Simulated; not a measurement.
# ScV2O8K3, BLYP: a self-consistent calculation at fixed positions

Program: an electronic-structure code (development build), plane waves with its own PAW datasets. The cell is strained, with displaced atoms. It was generated, and needn't be a real material.

## Input

Lengths are in Å, energies in eV and positions fractional. Keys for the starting density, mixing and convergence are left out.

```yaml
crystal:
  lattice:
    - [5.85273, -0.010116, 0.058646]
    - [-2.935125, 4.995486, -0.036237]
    - [0.076054, -0.010352, 7.459442]
  atoms:
    - { symbol: Sc, position: [0.995738, 0.994711, 0.500823] }
    - { symbol: V, position: [0.654591, 0.337558, 0.741116] }
    - { symbol: V, position: [0.327136, 0.670668, 0.275302] }
    - { symbol: O, position: [0.664278, 0.310509, 0.972984] }
    - { symbol: O, position: [0.330673, 0.656579, 0.031921] }
    - { symbol: O, position: [0.347358, 0.181955, 0.666458] }
    - { symbol: O, position: [0.841501, 0.17728, 0.669262] }
    - { symbol: O, position: [0.833853, 0.675013, 0.654131] }
    - { symbol: O, position: [0.156205, 0.322275, 0.336294] }
    - { symbol: O, position: [0.180145, 0.839031, 0.349886] }
    - { symbol: O, position: [0.659883, 0.830267, 0.343722] }
    - { symbol: K, position: [0.664509, 0.338393, 0.316245] }
    - { symbol: K, position: [0.328808, 0.673709, 0.682813] }
    - { symbol: K, position: [0.00518, 0.009213, 0.999943] }
kpoints:
  mp_grid: { grid: [4, 4, 3], shift: [0.5, 0.0, 0.5] }
magnetization:
  spin_polarized: false
scf:
  occupations: { method: fermi_dirac, width: 0.1233 }
  lower_state_search: "off"
hamiltonian:
  pseudopotentials: { kind: paw }
  xc: blyp
basis:
  ecutwfc: 420
```

## Result

- Free energy: -17181.9395 eV per cell, -1227.2814 eV per atom (its zero depends on the PAW datasets)
- Energy extrapolated to zero smearing: -17181.9395 eV per cell
- Valence electrons: 112
- k-points at the start of the run: 24
- Spin: not polarised

Electrons near each atom are the smooth valence density's integral over a sphere (radii in Å: Sc 1.40, V 1.40, O 0.95, K 1.40). The spheres may overlap, only waves up to 11 Å⁻¹ are summed, and the values aren't ionic charges.

| Atom | Electrons |
|---|---|
| Sc 1 | 10.20 |
| V 2 | 14.32 |
| V 3 | 14.21 |
| O 4 | 5.61 |
| O 5 | 5.55 |
| O 6 | 5.79 |
| O 7 | 5.68 |
| O 8 | 5.74 |
| O 9 | 5.71 |
| O 10 | 5.80 |
| O 11 | 5.72 |
| K 12 | 7.88 |
| K 13 | 7.88 |
| K 14 | 7.80 |

Long-wave Fourier components of the smooth valence density, as its integral over the cell times exp(-iG·r), in electrons:

| h k l | d, Å | Re | Im |
|---|---|---|---|
| 0 0 1 | 7.458 | -17.9 | 0.38 |
| 1 -1 0 | 5.056 | -2.35 | -0.22 |
| 1 0 0 | 5.041 | -2.74 | -0.84 |
| 0 1 0 | 4.990 | -1.75 | -0.65 |
| 1 -1 1 | 4.222 | 10.5 | 1.23 |
| 1 0 1 | 4.208 | -21.8 | -0.05 |
| 0 1 -1 | 4.153 | -21.6 | -2.64 |
| 1 -1 -1 | 4.149 | -22.4 | -0.70 |
| 1 0 -1 | 4.146 | 10.4 | 1.04 |
| 0 1 1 | 4.142 | 10.8 | -3.10 |
| 0 0 2 | 3.729 | -16.1 | 1.98 |
| 1 -1 2 | 3.028 | 15.2 | -0.79 |
| 1 0 2 | 3.021 | 18.0 | -0.69 |
| 0 1 -2 | 2.991 | 17.2 | 0.84 |

This state isn't known to be the ground state.
